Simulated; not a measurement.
# Mn3Sn4, PBE: a self-consistent calculation at fixed positions

Program: an electronic-structure code (development build), plane waves with its own PAW datasets. The cell is a known structure type with other elements put in, then strained and with its atoms displaced. It was generated, and needn't be a real material.

## Input

Lengths are in Å, energies in eV and positions fractional. Keys for the starting density, mixing and convergence are left out.

```yaml
crystal:
  lattice:
    - [0.748816, -3.90821, -0.033705]
    - [-0.041869, 1.973568, -3.408864]
    - [12.277584, -0.195883, 0.030242]
  atoms:
    - { symbol: Mn, position: [0.019286, 0.969421, 0.989463] }
    - { symbol: Sn, position: [0.707546, 0.927239, 0.42514] }
    - { symbol: Sn, position: [0.249711, 0.172815, 0.586624] }
    - { symbol: Sn, position: [0.387422, 0.632093, 0.877415] }
    - { symbol: Sn, position: [0.576328, 0.270918, 0.105078] }
    - { symbol: Mn, position: [0.131674, 0.584524, 0.278697] }
    - { symbol: Mn, position: [0.889865, 0.369838, 0.700175] }
kpoints:
  mp_grid: { grid: [5, 5, 2], shift: [0.0, 0.0, 0.5] }
magnetization:
  spin_polarized: false
scf:
  occupations: { method: fermi_dirac }
  lower_state_search: "off"
hamiltonian:
  pseudopotentials: { kind: paw }
  xc: pbe
basis:
  ecutwfc: 420
```

## Result

- Free energy: -35784.9029 eV per cell, -5112.1290 eV per atom (its zero depends on the PAW datasets)
- Energy extrapolated to zero smearing: -35784.5653 eV per cell
- Valence electrons: 101
- k-points at the start of the run: 25
- Spin: not polarised

Electrons near each atom are the smooth valence density's integral over a sphere (radii in Å: Mn 1.40, Sn 1.40). The spheres may overlap, only waves up to 11 Å⁻¹ are summed, and the values aren't ionic charges.

| Atom | Electrons |
|---|---|
| Mn 1 | 14.49 |
| Sn 2 | 12.20 |
| Sn 3 | 12.49 |
| Sn 4 | 12.25 |
| Sn 5 | 12.23 |
| Mn 6 | 13.97 |
| Mn 7 | 14.38 |

Long-wave Fourier components of the smooth valence density, as its integral over the cell times exp(-iG·r), in electrons:

| h k l | d, Å | Re | Im |
|---|---|---|---|
| 0 0 1 | 11.971 | 4.25 | 2.48 |
| 0 0 2 | 5.985 | 5.69 | -1.94 |
| 0 0 3 | 3.990 | 16.1 | 3.91 |
| 1 0 1 | 3.469 | -1.54 | -0.29 |
| 0 1 0 | 3.427 | -1.22 | -6.76 |
| 1 0 0 | 3.390 | 10.2 | -4.52 |
| 1 -1 0 | 3.384 | -4.17 | 6.44 |
| 0 1 1 | 3.377 | 8.03 | 2.59 |
| 1 -1 1 | 3.374 | 2.22 | -2.91 |
| 1 0 2 | 3.278 | -4.26 | 0.35 |
| 0 1 -1 | 3.217 | -9.53 | 6.44 |
| 1 -1 -1 | 3.150 | 8.44 | -14.4 |
| 1 -1 2 | 3.126 | 5.75 | -4.31 |
| 0 1 2 | 3.099 | 0.02 | 0.58 |

This state isn't known to be the ground state.
